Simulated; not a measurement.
# Te4Se2La2, PBE: a self-consistent calculation at fixed positions

Program: an electronic-structure code (development build), plane waves with its own PAW datasets. The cell is strained, with displaced atoms. It was generated, and needn't be a real material.

## Input

Lengths are in Å, energies in eV and positions fractional. Keys for the starting density, mixing and convergence are left out.

```yaml
crystal:
  lattice:
    - [4.295911, 0.021545, -0.064495]
    - [2.084251, -12.725085, -0.042127]
    - [0.064674, -0.003351, -4.263696]
  atoms:
    - { symbol: Te, position: [0.003222, 0.153212, 0.71657] }
    - { symbol: Te, position: [0.09937, 0.859344, 0.291635] }
    - { symbol: Te, position: [0.567738, 0.861512, 0.802831] }
    - { symbol: Te, position: [0.436304, 0.1519, 0.273997] }
    - { symbol: Se, position: [0.27733, 0.424976, 0.753044] }
    - { symbol: Se, position: [0.666557, 0.607571, 0.246749] }
    - { symbol: La, position: [0.220289, 0.655159, 0.722675] }
    - { symbol: La, position: [0.835538, 0.341937, 0.247658] }
kpoints:
  mp_grid: { grid: [4, 2, 4], shift: [0.0, 0.0, 0.0] }
magnetization:
  spin_polarized: false
scf:
  occupations: { method: fermi_dirac, width: 0.0369 }
  lower_state_search: "off"
hamiltonian:
  pseudopotentials: { kind: paw }
  xc: pbe
basis:
  ecutwfc: 420
```

## Result

- Free energy: -51366.6704 eV per cell, -6420.8338 eV per atom (its zero depends on the PAW datasets)
- Energy extrapolated to zero smearing: -51366.6595 eV per cell
- Valence electrons: 118
- k-points at the start of the run: 20
- Spin: not polarised

Electrons near each atom are the smooth valence density's integral over a sphere (radii in Å: Te 1.40, Se 1.40, La 1.40). The spheres may overlap, only waves up to 11 Å⁻¹ are summed, and the values aren't ionic charges.

| Atom | Electrons |
|---|---|
| Te 1 | 14.19 |
| Te 2 | 14.10 |
| Te 3 | 14.09 |
| Te 4 | 14.18 |
| Se 5 | 15.06 |
| Se 6 | 15.12 |
| La 7 | 8.23 |
| La 8 | 8.18 |

Long-wave Fourier components of the smooth valence density, as the integral over the cell of the density times exp(-iG·r), in electrons:

| h k l | d, Å | Re | Im |
|---|---|---|---|
| 0 1 0 | 12.735 | -0.02 | 1.07 |
| 0 2 0 | 6.368 | -9.26 | -1.36 |
| 0 0 1 | 4.262 | -3.98 | -0.45 |
| 0 3 0 | 4.245 | -27.4 | 4.56 |
| 1 0 0 | 4.242 | -4.69 | -9.27 |
| 1 1 0 | 4.228 | -1.36 | -7.32 |
| 0 1 1 | 4.044 | 2.48 | 1.43 |
| 0 1 -1 | 4.040 | -5.96 | 4.73 |
| 1 -1 0 | 3.848 | 10.3 | 5.32 |
| 1 2 0 | 3.817 | 3.91 | 1.41 |
| 0 2 1 | 3.545 | -10.4 | 10.0 |
| 0 2 -1 | 3.539 | 14.0 | 0.28 |
| 1 -2 0 | 3.300 | -13.2 | -6.36 |
| 1 3 0 | 3.267 | -18.4 | 6.98 |

This state isn't known to be the ground state.
